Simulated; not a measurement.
# W2Cd2O8, a composed functional: a self-consistent calculation at fixed positions

Program: an electronic-structure code (development build), plane waves with its own PAW datasets. The cell matches entry 1001751 of the Crystallography Open Database, at 1.033 times its volume per atom.

## Input

Lengths are in Å, energies in eV and positions fractional. Keys for the starting density, mixing and convergence are left out.

```yaml
crystal:
  lattice:
    - [5.08376585, 0.0, 0.0]
    - [0.0, 5.92352888, 0.0]
    - [-0.13590676, 0.0, 5.1250312]
  atoms:
    - { symbol: W, position: [0.0, 0.17847, 0.25] }
    - { symbol: W, position: [0.0, 0.82153, 0.75] }
    - { symbol: Cd, position: [0.5, 0.3027, 0.75] }
    - { symbol: Cd, position: [0.5, 0.6973, 0.25] }
    - { symbol: O, position: [0.242, 0.372, 0.384] }
    - { symbol: O, position: [0.758, 0.372, 0.116] }
    - { symbol: O, position: [0.758, 0.628, 0.616] }
    - { symbol: O, position: [0.242, 0.628, 0.884] }
    - { symbol: O, position: [0.202, 0.096, 0.951] }
    - { symbol: O, position: [0.798, 0.096, 0.549] }
    - { symbol: O, position: [0.798, 0.904, 0.049] }
    - { symbol: O, position: [0.202, 0.904, 0.451] }
kpoints:
  mp_grid: { grid: [4, 3, 4], shift: [0.0, 0.5, 0.5] }
magnetization:
  spin_polarized: false
scf:
  occupations: { method: fermi_dirac }
  lower_state_search: "off"
hamiltonian:
  pseudopotentials: { kind: paw }
  xc: { exchange: r2scan, correlation: pbe }
basis:
  ecutwfc: 500
```

## Result

- Free energy: -41879.4658 eV per cell, -3489.9555 eV per atom (its zero depends on the PAW datasets)
- Energy extrapolated to zero smearing: -41879.4658 eV per cell
- Valence electrons: 116
- k-points at the start of the run: 16
- Spin: not polarised

Electrons near each atom are the smooth valence density's integral over a sphere (radii in Å: W 1.40, Cd 1.40, O 0.95). The spheres may overlap, only waves up to 11 Å⁻¹ are summed, and the values aren't ionic charges.

| Atom | Electrons |
|---|---|
| W 1 | 13.38 |
| W 2 | 13.38 |
| Cd 3 | 18.59 |
| Cd 4 | 18.59 |
| O 5 | 5.78 |
| O 6 | 5.78 |
| O 7 | 5.78 |
| O 8 | 5.78 |
| O 9 | 5.80 |
| O 10 | 5.80 |
| O 11 | 5.80 |
| O 12 | 5.80 |

Long-wave Fourier components of the smooth valence density, as its integral over the cell times exp(-iG·r), in electrons:

| h k l | d, Å | Re | Im |
|---|---|---|---|
| 0 1 0 | 5.923 | 1.26 | 0.00 |
| 1 0 0 | 5.082 | -5.21 | 0.00 |
| 0 1 1 | 3.876 | 6.79 | 0.00 |
| 0 1 -1 | 3.876 | -6.79 | 0.00 |
| 1 1 0 | 3.857 | 21.9 | 0.00 |
| 1 -1 0 | 3.857 | 21.9 | 0.00 |
| 1 1 -1 | 3.112 | 39.1 | 0.00 |
| 1 -1 -1 | 3.112 | -39.1 | 0.00 |
| 1 1 1 | 3.052 | -37.8 | 0.00 |
| 1 -1 1 | 3.052 | 37.8 | 0.00 |
| 0 2 0 | 2.962 | -24.2 | 0.00 |
| 0 2 1 | 2.564 | -8.77 | 0.00 |
| 0 2 -1 | 2.564 | 8.77 | 0.00 |
| 0 0 2 | 2.562 | -20.8 | 0.00 |

This state isn't known to be the ground state.
